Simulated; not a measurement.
# Mo2Ta2N2, PBE0: a self-consistent calculation at fixed positions

Program: an electronic-structure code (development build), plane waves with its own PAW datasets. The cell is strained, with displaced atoms. It was generated, and needn't be a real material.

## Input

Lengths are in Å, energies in eV and positions fractional. Keys for the starting density, mixing and convergence are left out.

```yaml
crystal:
  lattice:
    - [3.057137, 0.003539, 0.038982]
    - [0.003539, 3.089477, -0.00104]
    - [0.098689, -0.002632, 7.788778]
  atoms:
    - { symbol: Mo, position: [0.001672, 0.498905, 0.904384], spin: 2.0 }
    - { symbol: Mo, position: [0.500306, 0.983028, 0.102702], spin: 2.0 }
    - { symbol: Ta, position: [0.005738, 0.493176, 0.325357] }
    - { symbol: Ta, position: [0.499452, 0.997994, 0.671643] }
    - { symbol: "N", position: [0.981952, 0.509771, 0.623938] }
    - { symbol: "N", position: [0.495969, 0.001041, 0.383193] }
kpoints:
  mp_grid: { grid: [4, 4, 1], shift: [0, 0, 0] }
magnetization:
  spin_polarized: true
scf:
  occupations: { method: fermi_dirac }
hamiltonian:
  pseudopotentials: { kind: paw }
  xc: pbe0
basis:
  ecutwfc: 420
```

## Result

The hybrid ran on the mesh above. Its free energy and density were then corrected to a 6×6×3 mesh, by adding the change that a PBE run showed between the two meshes.

- Free energy: -30548.4474 eV per cell, -5091.4079 eV per atom (its zero depends on the PAW datasets)
- Valence electrons: 64
- k-points at the start of the run: 10
- Spin: collinear
- Total spin moment of the cell: about 0.0 μB

Electrons near each atom are the smooth valence density's integral over a sphere (radii in Å: Mo 1.40, Ta 1.40, N 1.02). The spheres may overlap, only waves up to 11 Å⁻¹ are summed, and the values aren't ionic charges. The spin moments are the program's own, from other spheres that don't overlap.

| Atom | Electrons | Spin moment, μB |
|---|---|---|
| Mo 1 | 13.02 | 0.04 |
| Mo 2 | 13.08 | -0.05 |
| Ta 3 | 11.46 | -0.07 |
| Ta 4 | 11.47 | 0.07 |
| N 5 | 5.11 | 0.00 |
| N 6 | 5.10 | 0.00 |

Long-wave Fourier components of the smooth valence density, as its integral over the cell times exp(-iG·r), in electrons:

| h k l | d, Å | Re | Im |
|---|---|---|---|
| 0 0 1 | 7.787 | 3.14 | -0.41 |
| 0 0 2 | 3.893 | -2.91 | -0.48 |
| 0 1 0 | 3.090 | -0.03 | 0.79 |
| 1 0 0 | 3.056 | -0.03 | -0.04 |
| 0 1 -1 | 2.872 | -0.47 | 2.57 |
| 0 1 1 | 2.871 | -0.40 | -1.48 |
| 1 0 1 | 2.870 | -0.05 | 1.89 |
| 1 0 -1 | 2.821 | 0.84 | -2.20 |
| 0 0 3 | 2.596 | 10.4 | 0.31 |
| 1 0 2 | 2.434 | 0.70 | 13.8 |
| 0 1 -2 | 2.421 | -1.17 | 13.7 |
| 0 1 2 | 2.419 | 0.97 | -13.2 |
| 1 0 -2 | 2.375 | -0.49 | -13.0 |
| 1 1 0 | 2.175 | -22.7 | -0.76 |

This state isn't known to be the ground state.
